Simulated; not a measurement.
# Bi2Cd2I2Se4TaS2, a composed functional: a self-consistent calculation at fixed positions

Program: an electronic-structure code (development build), plane waves with its own PAW datasets. The cell is a stack of two films. It was generated, and needn't be a real material.

## Input

Lengths are in Å, energies in eV and positions fractional. Keys for the starting density, mixing and convergence are left out.

```yaml
crystal:
  lattice:
    - [6.583734, 0.008513, -0.023803]
    - [-0.60122, -3.527175, 0.021939]
    - [-0.05245, -0.082154, 14.665935]
  atoms:
    - { symbol: Bi, position: [0.538475, 0.447108, 0.554092] }
    - { symbol: Bi, position: [0.261908, 0.847221, 0.065517] }
    - { symbol: Cd, position: [0.90763, 0.150564, 0.700437] }
    - { symbol: Cd, position: [0.922787, 0.211813, 0.292302] }
    - { symbol: I, position: [0.572027, 0.455292, 0.239909] }
    - { symbol: I, position: [0.187619, 0.832486, 0.354048] }
    - { symbol: Se, position: [0.766864, 0.053487, 0.507465] }
    - { symbol: Se, position: [0.051616, 0.217143, 0.085715] }
    - { symbol: Se, position: [0.63081, 0.53422, 0.751148] }
    - { symbol: Se, position: [0.188991, 0.805857, 0.667533] }
    - { symbol: Ta, position: [0.528926, 0.954906, 0.854792] }
    - { symbol: S, position: [0.765546, 0.427452, 0.938091] }
    - { symbol: S, position: [0.239406, 0.950083, 0.936243] }
kpoints:
  mp_grid: { grid: [3, 5, 2], shift: [0.0, 0.0, 0.0] }
magnetization:
  spin_polarized: false
scf:
  occupations: { method: fermi_dirac }
  lower_state_search: "off"
hamiltonian:
  pseudopotentials: { kind: paw }
  xc: { exchange: slater, correlation: lyp }
basis:
  ecutwfc: 420
```

## Result

- Free energy: -87311.4704 eV per cell, -6716.2670 eV per atom (its zero depends on the PAW datasets)
- Energy extrapolated to zero smearing: -87311.3875 eV per cell
- Valence electrons: 193
- k-points at the start of the run: 16
- Spin: not polarised

Electrons near each atom are the smooth valence density's integral over a sphere (radii in Å: Bi 1.40, Cd 1.40, I 1.40, Se 1.40, Ta 1.40, S 1.32). The spheres may overlap, only waves up to 11 Å⁻¹ are summed, and the values aren't ionic charges.

| Atom | Electrons |
|---|---|
| Bi 1 | 13.01 |
| Bi 2 | 13.97 |
| Cd 3 | 18.85 |
| Cd 4 | 18.83 |
| I 5 | 15.09 |
| I 6 | 15.18 |
| Se 7 | 15.25 |
| Se 8 | 15.72 |
| Se 9 | 15.39 |
| Se 10 | 14.96 |
| Ta 11 | 11.41 |
| S 12 | 5.15 |
| S 13 | 6.20 |

Long-wave Fourier components of the smooth valence density, as its integral over the cell times exp(-iG·r), in electrons:

| h k l | d, Å | Re | Im |
|---|---|---|---|
| 0 0 1 | 14.665 | -12.0 | 5.49 |
| 0 0 2 | 7.332 | -27.1 | -15.1 |
| 1 0 0 | 6.489 | 11.0 | 10.3 |
| 1 0 -1 | 5.945 | 14.0 | -5.00 |
| 1 0 1 | 5.922 | -15.5 | -36.4 |
| 0 0 3 | 4.888 | 27.1 | -4.53 |
| 1 0 -2 | 4.872 | 1.98 | -3.71 |
| 1 0 2 | 4.847 | -13.0 | -26.1 |
| 1 0 -3 | 3.914 | 60.4 | -5.14 |
| 1 0 3 | 3.895 | 24.0 | -53.2 |
| 0 0 4 | 3.666 | 19.0 | -19.6 |
| 0 1 0 | 3.526 | 17.2 | -15.2 |
| 0 1 1 | 3.437 | -14.6 | 3.38 |
| 0 1 -1 | 3.420 | 11.8 | -3.29 |

This state isn't known to be the ground state.
